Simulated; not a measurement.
# CdBr3, HSE06: a self-consistent calculation at fixed positions

Program: an electronic-structure code (development build), plane waves with its own PAW datasets. The system is an isolated atom, molecule or cluster in a periodic box.

## Input

Lengths are in Å, energies in eV and positions fractional. Keys for the starting density, mixing and convergence are left out.

```yaml
crystal:
  lattice:
    - [15.776585, 0.0, 0.0]
    - [0.0, 15.673992, 0.0]
    - [0.0, 0.0, 11.64861]
  atoms:
    - { symbol: Cd, position: [0.517131031, 0.522971576, 0.500041483] }
    - { symbol: Br, position: [0.549520127, 0.36144282, 0.49835714] }
    - { symbol: Br, position: [0.640907589, 0.63855718, 0.486345743] }
    - { symbol: Br, position: [0.359092411, 0.581367932, 0.513654257] }
kpoints:
  mp_grid: { grid: [1, 1, 1], shift: [0, 0, 0] }
magnetization:
  spin_polarized: true
scf:
  occupations: { method: fermi_dirac }
hamiltonian:
  pseudopotentials: { kind: paw }
  xc: hse06
basis:
  ecutwfc: 420
```

## Result

- Free energy: -16613.8199 eV per cell, -4153.4550 eV per atom (its zero depends on the PAW datasets)
- Valence electrons: 41
- k-points at the start of the run: 1
- Spin: collinear
- Total spin moment of the cell: about 1.0 μB

Electrons near each atom are the smooth valence density's integral over a sphere (radii in Å: Cd 1.40, Br 1.40). The spheres may overlap, only waves up to 11 Å⁻¹ are summed, and the values aren't ionic charges. The spin moments are the program's own, from other spheres that don't overlap.

| Atom | Electrons | Spin moment, μB |
|---|---|---|
| Cd 1 | 18.54 | 0.00 |
| Br 2 | 5.96 | 0.18 |
| Br 3 | 5.91 | 0.27 |
| Br 4 | 5.92 | 0.26 |

Long-wave Fourier components of the smooth valence density, as its integral over the cell times exp(-iG·r), in electrons:

| h k l | d, Å | Re | Im |
|---|---|---|---|
| 1 0 0 | 15.777 | -34.5 | 4.18 |
| 0 1 0 | 15.674 | -34.0 | 6.11 |
| 0 0 1 | 11.649 | -39.1 | -0.06 |
| 1 1 0 | 11.119 | 29.0 | -5.30 |
| 1 -1 0 | 11.119 | 29.3 | 0.97 |
| 1 0 1 | 9.371 | 33.9 | -3.94 |
| 1 0 -1 | 9.371 | 32.1 | -4.05 |
| 0 1 1 | 9.349 | 32.6 | -5.88 |
| 0 1 -1 | 9.349 | 32.4 | -5.71 |
| 1 1 1 | 8.043 | -28.5 | 5.67 |
| 1 1 -1 | 8.043 | -27.2 | 4.59 |
| 1 -1 1 | 8.043 | -28.7 | -1.37 |
| 1 -1 -1 | 8.043 | -27.5 | -0.45 |
| 2 0 0 | 7.888 | 20.5 | -7.55 |

This state isn't known to be the ground state.
